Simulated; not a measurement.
# C4B4Ba2, r2SCAN: a self-consistent calculation at fixed positions

Program: an electronic-structure code (development build), plane waves with its own PAW datasets. The cell is a known structure type with other elements put in, then strained and with its atoms displaced. It was generated, and needn't be a real material.

## Input

Lengths are in Å, energies in eV and positions fractional. Keys for the starting density, mixing and convergence are left out.

```yaml
crystal:
  lattice:
    - [5.783054, 0.008918, -0.051013]
    - [0.008918, 5.632399, -0.029381]
    - [-0.034188, -0.019691, 3.96835]
  atoms:
    - { symbol: C, position: [0.15353, 0.677743, 0.498661] }
    - { symbol: C, position: [0.351712, 0.174489, 0.482693] }
    - { symbol: C, position: [0.848551, 0.330666, 0.512299] }
    - { symbol: C, position: [0.653716, 0.831028, 0.499972] }
    - { symbol: B, position: [0.370341, 0.872796, 0.503502] }
    - { symbol: B, position: [0.115432, 0.360537, 0.505854] }
    - { symbol: B, position: [0.65279, 0.155223, 0.485916] }
    - { symbol: B, position: [0.867091, 0.646639, 0.500126] }
    - { symbol: Ba, position: [0.994448, 0.009244, 0.003619] }
    - { symbol: Ba, position: [0.484867, 0.532753, 0.984176] }
kpoints:
  mp_grid: { grid: [3, 3, 5], shift: [0.0, 0.5, 0.0] }
magnetization:
  spin_polarized: false
scf:
  occupations: { method: fermi_dirac }
  lower_state_search: "off"
hamiltonian:
  pseudopotentials: { kind: paw }
  xc: r2scan
basis:
  ecutwfc: 500
```

## Result

- Free energy: -13561.9655 eV per cell, -1356.1965 eV per atom (its zero depends on the PAW datasets)
- Energy extrapolated to zero smearing: -13561.9434 eV per cell
- Valence electrons: 48
- k-points at the start of the run: 23
- Spin: not polarised

Electrons near each atom are the smooth valence density's integral over a sphere (radii in Å: C 1.06, B 1.15, Ba 1.40). The spheres may overlap, only waves up to 11 Å⁻¹ are summed, and the values aren't ionic charges.

| Atom | Electrons |
|---|---|
| C 1 | 4.00 |
| C 2 | 3.92 |
| C 3 | 4.24 |
| C 4 | 4.04 |
| B 5 | 3.29 |
| B 6 | 3.27 |
| B 7 | 3.29 |
| B 8 | 3.25 |
| Ba 9 | 7.53 |
| Ba 10 | 7.51 |

Long-wave Fourier components of the smooth valence density, as its integral over the cell times exp(-iG·r), in electrons:

| h k l | d, Å | Re | Im |
|---|---|---|---|
| 1 0 0 | 5.782 | 0.35 | 0.01 |
| 0 1 0 | 5.632 | 0.25 | 0.89 |
| 1 1 0 | 4.041 | 4.45 | -0.82 |
| 1 -1 0 | 4.029 | 3.68 | 1.93 |
| 0 0 1 | 3.968 | -9.27 | 0.23 |
| 1 0 -1 | 3.299 | 0.03 | -0.44 |
| 0 1 -1 | 3.259 | 0.27 | 1.44 |
| 1 0 1 | 3.245 | -0.41 | -0.66 |
| 0 1 1 | 3.228 | -0.19 | -0.15 |
| 2 0 0 | 2.891 | 2.64 | 0.99 |
| 1 1 -1 | 2.859 | 10.2 | -0.78 |
| 1 -1 -1 | 2.834 | 11.0 | 1.22 |
| 1 -1 1 | 2.820 | 10.2 | 1.26 |
| 0 2 0 | 2.816 | -0.45 | -1.19 |

This state isn't known to be the ground state.
